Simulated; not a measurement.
# O2CuCr, PBE0: a self-consistent calculation at fixed positions

Program: an electronic-structure code (development build), plane waves with its own PAW datasets. The cell is a known structure type with other elements put in, at an estimated volume. It was generated, and needn't be a real material.

## Input

Lengths are in Å, energies in eV and positions fractional. Keys for the starting density, mixing and convergence are left out.

```yaml
crystal:
  lattice:
    - [1.40207886, 2.42847017, 0.0]
    - [-1.40207886, 2.42847017, 0.0]
    - [0.0, -1.61897677, 5.79043246]
  atoms:
    - { symbol: O, position: [0.125, 0.125, 0.375] }
    - { symbol: O, position: [0.875, 0.875, 0.625] }
    - { symbol: Cu, position: [0.0, 0.0, 0.0], spin: 1.0 }
    - { symbol: Cr, position: [0.5, 0.5, 0.5], spin: 3.0 }
kpoints:
  mp_grid: { grid: [5, 5, 2], shift: [0, 0, 0] }
magnetization:
  spin_polarized: true
scf:
  occupations: { method: cold, width: 0.0121 }
hamiltonian:
  pseudopotentials: { kind: paw }
  xc: pbe0
basis:
  ecutwfc: 420
```

## Result

The hybrid ran on the mesh above. Its free energy and density were then corrected to a 7×7×3 mesh, by adding the change that a PBE run showed between the two meshes.

- Free energy: -11133.7881 eV per cell, -2783.4470 eV per atom (its zero depends on the PAW datasets)
- Valence electrons: 45
- k-points at the start of the run: 18
- Spin: collinear
- Total spin moment of the cell: about 2.9 μB

Electrons near each atom are the smooth valence density's integral over a sphere (radii in Å: O 0.95, Cu 1.40, Cr 1.40). The spheres may overlap, only waves up to 11 Å⁻¹ are summed, and the values aren't ionic charges. The spin moments are the program's own, from other spheres that don't overlap.

| Atom | Electrons | Spin moment, μB |
|---|---|---|
| O 1 | 6.04 | 0.02 |
| O 2 | 6.04 | 0.02 |
| Cu 3 | 18.28 | 0.07 |
| Cr 4 | 16.76 | 2.10 |

Long-wave Fourier components of the smooth valence density, as its integral over the cell times exp(-iG·r), in electrons:

| h k l | d, Å | Re | Im |
|---|---|---|---|
| 0 0 1 | 5.790 | -2.69 | 0.00 |
| 0 0 2 | 2.895 | 23.5 | 0.00 |
| 1 1 -1 | 2.405 | 10.5 | 0.00 |
| 0 1 0 | 2.405 | 10.5 | 0.00 |
| 1 0 0 | 2.405 | 10.5 | 0.00 |
| 0 1 -1 | 2.339 | 20.5 | 0.00 |
| 1 1 0 | 2.339 | 20.6 | 0.00 |
| 1 0 -1 | 2.339 | 20.5 | 0.00 |
| 0 1 1 | 2.120 | 12.4 | 0.00 |
| 1 1 -2 | 2.120 | 12.4 | 0.00 |
| 1 0 1 | 2.120 | 12.4 | 0.00 |
| 0 1 -2 | 1.990 | 0.50 | 0.00 |
| 1 0 -2 | 1.990 | 0.50 | 0.00 |
| 1 1 1 | 1.990 | 0.50 | 0.00 |

This state isn't known to be the ground state. A hybrid can settle in a wrong state on a partly filled d or f shell, so these values are doubtful.
